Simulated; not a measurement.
# Lu4Mn8, PBE: a self-consistent calculation at fixed positions

Program: an electronic-structure code (development build), plane waves with its own PAW datasets. The cell is a known structure type with other elements put in, then strained and with its atoms displaced. It was generated, and needn't be a real material.

## Input

Lengths are in Å, energies in eV and positions fractional. Keys for the starting density, mixing and convergence are left out.

```yaml
crystal:
  lattice:
    - [5.243466, 0.022717, -0.011795]
    - [-2.60206, 4.550743, 0.016236]
    - [-0.019394, 0.019628, 8.684086]
  atoms:
    - { symbol: Lu, position: [0.318569, 0.652588, 0.063788] }
    - { symbol: Lu, position: [0.663311, 0.326891, 0.574305] }
    - { symbol: Lu, position: [0.314454, 0.644221, 0.44655] }
    - { symbol: Lu, position: [0.698488, 0.338979, 0.930775] }
    - { symbol: Mn, position: [0.835625, 0.659344, 0.261182] }
    - { symbol: Mn, position: [0.171802, 0.866216, 0.759705] }
    - { symbol: Mn, position: [0.339545, 0.169201, 0.245123] }
    - { symbol: Mn, position: [0.18556, 0.318632, 0.734521] }
    - { symbol: Mn, position: [0.841323, 0.173191, 0.228801] }
    - { symbol: Mn, position: [0.672507, 0.860297, 0.751577] }
    - { symbol: Mn, position: [0.006143, 0.988151, 0.004082] }
    - { symbol: Mn, position: [0.989925, 0.999163, 0.480709] }
kpoints:
  mp_grid: { grid: [4, 4, 2], shift: [0.5, 0.0, 0.0] }
magnetization:
  spin_polarized: false
scf:
  occupations: { method: fermi_dirac }
  lower_state_search: "off"
hamiltonian:
  pseudopotentials: { kind: paw }
  xc: pbe
basis:
  ecutwfc: 420
```

## Result

- Free energy: -90118.2648 eV per cell, -7509.8554 eV per atom (its zero depends on the PAW datasets)
- Energy extrapolated to zero smearing: -90117.9576 eV per cell
- Valence electrons: 220
- k-points at the start of the run: 16
- Spin: not polarised

Electrons near each atom are the smooth valence density's integral over a sphere (radii in Å: Lu 1.40, Mn 1.40). The spheres may overlap, only waves up to 11 Å⁻¹ are summed, and the values aren't ionic charges.

| Atom | Electrons |
|---|---|
| Lu 1 | 22.95 |
| Lu 2 | 22.98 |
| Lu 3 | 22.94 |
| Lu 4 | 22.99 |
| Mn 5 | 14.53 |
| Mn 6 | 14.59 |
| Mn 7 | 14.50 |
| Mn 8 | 14.58 |
| Mn 9 | 14.54 |
| Mn 10 | 14.50 |
| Mn 11 | 14.55 |
| Mn 12 | 14.51 |

Long-wave Fourier components of the smooth valence density, as the integral over the cell of the density times exp(-iG·r), in electrons:

| h k l | d, Å | Re | Im |
|---|---|---|---|
| 0 0 1 | 8.684 | 0.84 | 1.58 |
| 1 0 0 | 4.563 | 2.68 | -1.00 |
| 0 1 0 | 4.562 | -3.72 | -5.62 |
| 1 -1 0 | 4.529 | -4.70 | -0.56 |
| 0 0 2 | 4.342 | 6.27 | -3.39 |
| 0 1 1 | 4.046 | 10.4 | 4.71 |
| 1 0 -1 | 4.042 | 10.7 | 6.91 |
| 1 0 1 | 4.037 | -3.94 | -2.60 |
| 0 1 -1 | 4.031 | -5.87 | -3.24 |
| 1 -1 -1 | 4.026 | -11.3 | 0.33 |
| 1 -1 1 | 4.006 | 2.37 | -2.46 |
| 0 1 2 | 3.152 | -26.0 | 7.24 |
| 1 0 -2 | 3.148 | -5.31 | -8.36 |
| 1 -1 -2 | 3.144 | -21.9 | 4.62 |

This state isn't known to be the ground state. Spin polarisation was switched off, and a magnetic state may lie much lower.
